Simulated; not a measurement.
# YbGe2Al2, a composed functional: a self-consistent calculation at fixed positions

Program: an electronic-structure code (development build), plane waves with its own PAW datasets. The cell is a known structure type with other elements put in, then strained and with its atoms displaced. It was generated, and needn't be a real material.

## Input

Lengths are in Å, energies in eV and positions fractional. Keys for the starting density, mixing and convergence are left out.

```yaml
crystal:
  lattice:
    - [1.916566, 3.292833, -0.027175]
    - [-2.078763, 3.386477, -0.078027]
    - [0.088333, -0.105506, 6.89016]
  atoms:
    - { symbol: Yb, position: [0.002865, 0.000803, 0.008263] }
    - { symbol: Ge, position: [0.369631, 0.316697, 0.281344] }
    - { symbol: Ge, position: [0.673458, 0.671392, 0.744059] }
    - { symbol: Al, position: [0.342585, 0.302419, 0.644589] }
    - { symbol: Al, position: [0.684285, 0.67091, 0.364404] }
kpoints:
  mp_grid: { grid: [3, 3, 2], shift: [0, 0, 0] }
magnetization:
  spin_polarized: false
scf:
  occupations: { method: fermi_dirac }
hamiltonian:
  pseudopotentials: { kind: paw }
  xc: { exchange: pbe, correlation: pbe, exx: { coeff: 0.423 } }
basis:
  ecutwfc: 420
```

## Result

The hybrid ran on the mesh above. Its free energy and density were then corrected to a 5×5×3 mesh, by adding the change that a PBE run showed between the two meshes.

- Free energy: -23460.6151 eV per cell, -4692.1230 eV per atom (its zero depends on the PAW datasets)
- Valence electrons: 58
- k-points at the start of the run: 10
- Spin: not polarised

Electrons near each atom are the smooth valence density's integral over a sphere (radii in Å: Yb 1.40, Ge 1.40, Al 1.40). The spheres may overlap, only waves up to 11 Å⁻¹ are summed, and the values aren't ionic charges.

| Atom | Electrons |
|---|---|
| Yb 1 | 22.24 |
| Ge 2 | 13.55 |
| Ge 3 | 13.49 |
| Al 4 | 2.45 |
| Al 5 | 2.47 |

Long-wave Fourier components of the smooth valence density, as its integral over the cell times exp(-iG·r), in electrons:

| h k l | d, Å | Re | Im |
|---|---|---|---|
| 0 0 1 | 6.886 | 16.2 | -0.81 |
| 0 1 0 | 3.498 | 7.89 | -0.51 |
| 0 0 2 | 3.443 | -2.85 | 1.43 |
| 1 0 0 | 3.356 | 4.98 | 1.37 |
| 1 1 0 | 3.336 | 6.75 | 0.58 |
| 0 1 -1 | 3.167 | 35.5 | 2.97 |
| 0 1 1 | 3.073 | 1.19 | -0.18 |
| 1 1 -1 | 3.038 | 1.66 | 0.79 |
| 1 0 1 | 3.023 | 3.39 | 1.84 |
| 1 0 -1 | 3.010 | 33.4 | -0.37 |
| 1 1 1 | 2.967 | 33.9 | -4.43 |
| 0 1 -2 | 2.501 | 18.7 | 2.27 |
| 1 1 -2 | 2.433 | 25.6 | 1.85 |
| 1 0 2 | 2.410 | 26.2 | -5.43 |

This state isn't known to be the ground state.
